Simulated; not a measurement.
# O6B2Tl6, a composed functional: a self-consistent calculation at fixed positions

Program: an electronic-structure code (development build), plane waves with its own PAW datasets. The cell is a slab in vacuum. It was generated, and needn't be a real material.

## Input

Lengths are in Å, energies in eV and positions fractional. Keys for the starting density, mixing and convergence are left out.

```yaml
crystal:
  lattice:
    - [9.623571, 0.0, 0.0]
    - [-0.128626, -3.893247, 0.0]
    - [0.0, 0.0, 17.538987]
  atoms:
    - { symbol: O, position: [0.563472, 0.255561, 0.016276] }
    - { symbol: O, position: [0.184728, 0.753154, 0.213927] }
    - { symbol: O, position: [0.692914, 0.235392, 0.134809] }
    - { symbol: O, position: [0.083206, 0.787219, 0.333296] }
    - { symbol: O, position: [0.439183, 0.248757, 0.145456] }
    - { symbol: O, position: [0.911705, 0.766275, 0.227251] }
    - { symbol: B, position: [0.559562, 0.237405, 0.10395] }
    - { symbol: B, position: [0.053704, 0.76499, 0.261802] }
    - { symbol: Tl, position: [0.18405, 0.256393, 0.111528] }
    - { symbol: Tl, position: [0.8399, 0.730833, 0.084876] }
    - { symbol: Tl, position: [0.235469, 0.285317, 0.388869] }
    - { symbol: Tl, position: [0.446927, 0.757499, 0.254628] }
    - { symbol: Tl, position: [0.7656, 0.283291, 0.269507] }
    - { symbol: Tl, position: [0.881374, 0.794282, 0.438773] }
kpoints:
  mp_grid: { grid: [2, 5, 1], shift: [0.5, 0.5, 0.0] }
magnetization:
  spin_polarized: false
scf:
  occupations: { method: fermi_dirac, width: 0.0382 }
  lower_state_search: "off"
hamiltonian:
  pseudopotentials: { kind: paw }
  xc: { exchange: r2scan, correlation: pbe }
basis:
  ecutwfc: 500
```

## Result

- Free energy: -72464.0409 eV per cell, -5176.0029 eV per atom (its zero depends on the PAW datasets)
- Energy extrapolated to zero smearing: -72464.0225 eV per cell
- Valence electrons: 120
- k-points at the start of the run: 5
- Spin: not polarised

Electrons near each atom are the smooth valence density's integral over a sphere (radii in Å: O 0.95, B 1.15, Tl 1.40). The spheres may overlap, only waves up to 11 Å⁻¹ are summed, and the values aren't ionic charges.

| Atom | Electrons |
|---|---|
| O 1 | 5.54 |
| O 2 | 5.71 |
| O 3 | 5.81 |
| O 4 | 5.92 |
| O 5 | 5.81 |
| O 6 | 5.74 |
| B 7 | 4.72 |
| B 8 | 4.80 |
| Tl 9 | 11.12 |
| Tl 10 | 11.14 |
| Tl 11 | 11.11 |
| Tl 12 | 11.10 |
| Tl 13 | 11.16 |
| Tl 14 | 11.12 |

Long-wave Fourier components of the smooth valence density, as its integral over the cell times exp(-iG·r), in electrons:

| h k l | d, Å | Re | Im |
|---|---|---|---|
| 0 0 1 | 17.539 | 12.4 | -84.2 |
| 1 0 0 | 9.618 | 10.4 | 3.94 |
| 0 0 2 | 8.770 | -17.2 | -12.4 |
| 1 0 1 | 8.433 | -14.3 | 0.15 |
| 1 0 -1 | 8.433 | -12.2 | 13.1 |
| 1 0 2 | 6.480 | 10.2 | 14.8 |
| 1 0 -2 | 6.480 | -3.62 | -3.55 |
| 0 0 3 | 5.846 | -4.76 | -15.7 |
| 1 0 3 | 4.996 | -3.86 | -12.3 |
| 1 0 -3 | 4.996 | 1.14 | 9.44 |
| 2 0 0 | 4.809 | -13.4 | 7.46 |
| 2 0 1 | 4.638 | 6.67 | 1.25 |
| 2 0 -1 | 4.638 | -3.17 | -18.8 |
| 0 0 4 | 4.385 | -4.38 | -1.24 |

This state isn't known to be the ground state.
